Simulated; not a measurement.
# Y2V2O8, a composed functional +U: a self-consistent calculation at fixed positions

Program: an electronic-structure code (development build), plane waves with its own PAW datasets. The cell matches entry 9009764 of the Crystallography Open Database, at 0.967 times its volume per atom.

## Input

Lengths are in Å, energies in eV and positions fractional. Keys for the starting density, mixing and convergence are left out.

```yaml
crystal:
  lattice:
    - [-3.51948028, 3.51948028, 3.10960023]
    - [3.51948028, -3.51948028, 3.10960023]
    - [3.51948028, 3.51948028, -3.10960023]
  atoms:
    - { symbol: "Y", position: [0.875, 0.125, 0.75] }
    - { symbol: "Y", position: [0.125, 0.875, 0.25] }
    - { symbol: V, position: [0.625, 0.375, 0.25] }
    - { symbol: V, position: [0.375, 0.625, 0.75] }
    - { symbol: O, position: [0.635, 0.2008, 0.4342] }
    - { symbol: O, position: [0.2008, 0.2666, 0.5658] }
    - { symbol: O, position: [0.2666, 0.2008, 0.0658] }
    - { symbol: O, position: [0.2008, 0.635, 0.9342] }
    - { symbol: O, position: [0.365, 0.7992, 0.5658] }
    - { symbol: O, position: [0.7992, 0.365, 0.0658] }
    - { symbol: O, position: [0.7334, 0.7992, 0.9342] }
    - { symbol: O, position: [0.7992, 0.7334, 0.4342] }
kpoints:
  mp_grid: { grid: [4, 4, 4], shift: [0.0, 0.0, 0.0] }
magnetization:
  spin_polarized: false
scf:
  occupations: { method: tetrahedron }
  lower_state_search: "off"
hamiltonian:
  pseudopotentials: { kind: paw }
  xc: { exchange: { rpw86: 0.78, b88: 0.22 }, correlation: pbe }
  hubbard:
    projectors: all-electron-ortho-atomic
    sites: [{ species: V, l: d, u: 6.19, j: 0.65 }]
basis:
  ecutwfc: 420
```

## Result

- Free energy: -18207.4861 eV per cell, -1517.2905 eV per atom (its zero depends on the PAW datasets)
- Valence electrons: 96
- k-points at the start of the run: 13
- Spin: not polarised

Electrons near each atom are the smooth valence density's integral over a sphere (radii in Å: Y 1.40, V 1.40, O 0.95). The spheres may overlap, only waves up to 11 Å⁻¹ are summed, and the values aren't ionic charges.

| Atom | Electrons |
|---|---|
| Y 1 | 8.97 |
| Y 2 | 8.97 |
| V 3 | 15.09 |
| V 4 | 15.09 |
| O 5 | 5.80 |
| O 6 | 5.80 |
| O 7 | 5.80 |
| O 8 | 5.80 |
| O 9 | 5.80 |
| O 10 | 5.80 |
| O 11 | 5.80 |
| O 12 | 5.80 |

Eigenvalues of the Hubbard occupation matrices (for one spin):

- V 3 3d: 0.27 0.28 0.34 0.36 0.36
- V 4 3d: 0.27 0.28 0.34 0.36 0.36

Long-wave Fourier components of the smooth valence density, as its integral over the cell times exp(-iG·r), in electrons:

| h k l | d, Å | Re | Im |
|---|---|---|---|
| 0 1 0 | 4.661 | -5.45 | 0.00 |
| 0 1 -1 | 4.661 | 5.45 | 0.00 |
| 1 0 0 | 4.661 | -5.45 | 0.00 |
| 1 0 -1 | 4.661 | -5.45 | 0.00 |
| 1 -1 1 | 3.519 | -36.5 | 0.00 |
| 1 -1 -1 | 3.519 | 36.5 | 0.00 |
| 0 1 1 | 2.809 | -14.3 | 0.00 |
| 0 1 -2 | 2.809 | 14.3 | 0.00 |
| 1 0 -2 | 2.809 | 14.3 | 0.00 |
| 1 -2 0 | 2.809 | 14.3 | 0.00 |
| 1 -2 1 | 2.809 | 14.3 | 0.00 |
| 2 -1 0 | 2.809 | 14.3 | 0.00 |
| 2 -1 -1 | 2.809 | -14.3 | 0.00 |
| 1 0 1 | 2.809 | 14.3 | 0.00 |

This state isn't known to be the ground state.
